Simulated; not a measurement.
# PbTiO3, a composed functional: a self-consistent calculation at fixed positions

Program: an electronic-structure code (development build), plane waves with its own PAW datasets. The cell matches entry 2107521 of the Crystallography Open Database, at 1.045 times its volume per atom.

## Input

Lengths are in Å, energies in eV and positions fractional. Keys for the starting density, mixing and convergence are left out.

```yaml
crystal:
  lattice:
    - [3.95713639, 0.0, 0.0]
    - [0.0, 3.95713639, 0.0]
    - [0.0, 0.0, 4.21156142]
  atoms:
    - { symbol: Pb, position: [0.0, 0.0, 0.0] }
    - { symbol: Ti, position: [0.5, 0.5, 0.5382], spin: 1.0 }
    - { symbol: O, position: [0.5, 0.5, 0.113] }
    - { symbol: O, position: [0.5, 0.0, 0.615] }
    - { symbol: O, position: [0.0, 0.5, 0.615] }
kpoints:
  mp_grid: { grid: [3, 3, 3], shift: [0, 0, 0] }
magnetization:
  spin_polarized: true
scf:
  occupations: { method: fermi_dirac }
hamiltonian:
  pseudopotentials: { kind: paw }
  xc:
    exchange: pbe
    correlation: pbe
    exx: { coeff: 0.316, omega: 0.118 }
basis:
  ecutwfc: 420
```

## Result

The hybrid ran on the mesh above. Its free energy and density were then corrected to a 5×5×4 mesh, by adding the change that a PBE run showed between the two meshes.

- Free energy: -16115.6053 eV per cell, -3223.1211 eV per atom (its zero depends on the PAW datasets)
- Valence electrons: 44
- k-points at the start of the run: 6
- Spin: collinear, with every site's spin moment under 0.01 μB

Electrons near each atom are the smooth valence density's integral over a sphere (radii in Å: Pb 1.40, Ti 1.40, O 0.95). The spheres may overlap, only waves up to 11 Å⁻¹ are summed, and the values aren't ionic charges.

| Atom | Electrons |
|---|---|
| Pb 1 | 11.75 |
| Ti 2 | 11.70 |
| O 3 | 5.72 |
| O 4 | 5.74 |
| O 5 | 5.74 |

Long-wave Fourier components of the smooth valence density, as its integral over the cell times exp(-iG·r), in electrons:

| h k l | d, Å | Re | Im |
|---|---|---|---|
| 0 0 1 | 4.212 | -2.73 | 5.56 |
| 0 1 0 | 3.957 | -4.28 | 0.00 |
| 1 0 0 | 3.957 | -4.28 | 0.00 |
| 0 1 1 | 2.884 | 10.5 | 1.25 |
| 0 1 -1 | 2.884 | 10.5 | -1.25 |
| 1 0 1 | 2.884 | 10.5 | 1.25 |
| 1 0 -1 | 2.884 | 10.5 | -1.25 |
| 1 1 0 | 2.798 | 9.24 | 0.00 |
| 1 -1 0 | 2.798 | 9.24 | 0.00 |
| 1 1 1 | 2.331 | 8.34 | -5.99 |
| 1 1 -1 | 2.331 | 8.34 | 5.99 |
| 1 -1 1 | 2.331 | 8.34 | -5.99 |
| 1 -1 -1 | 2.331 | 8.34 | 5.99 |
| 0 0 2 | 2.106 | 10.4 | -12.1 |

This state isn't known to be the ground state.
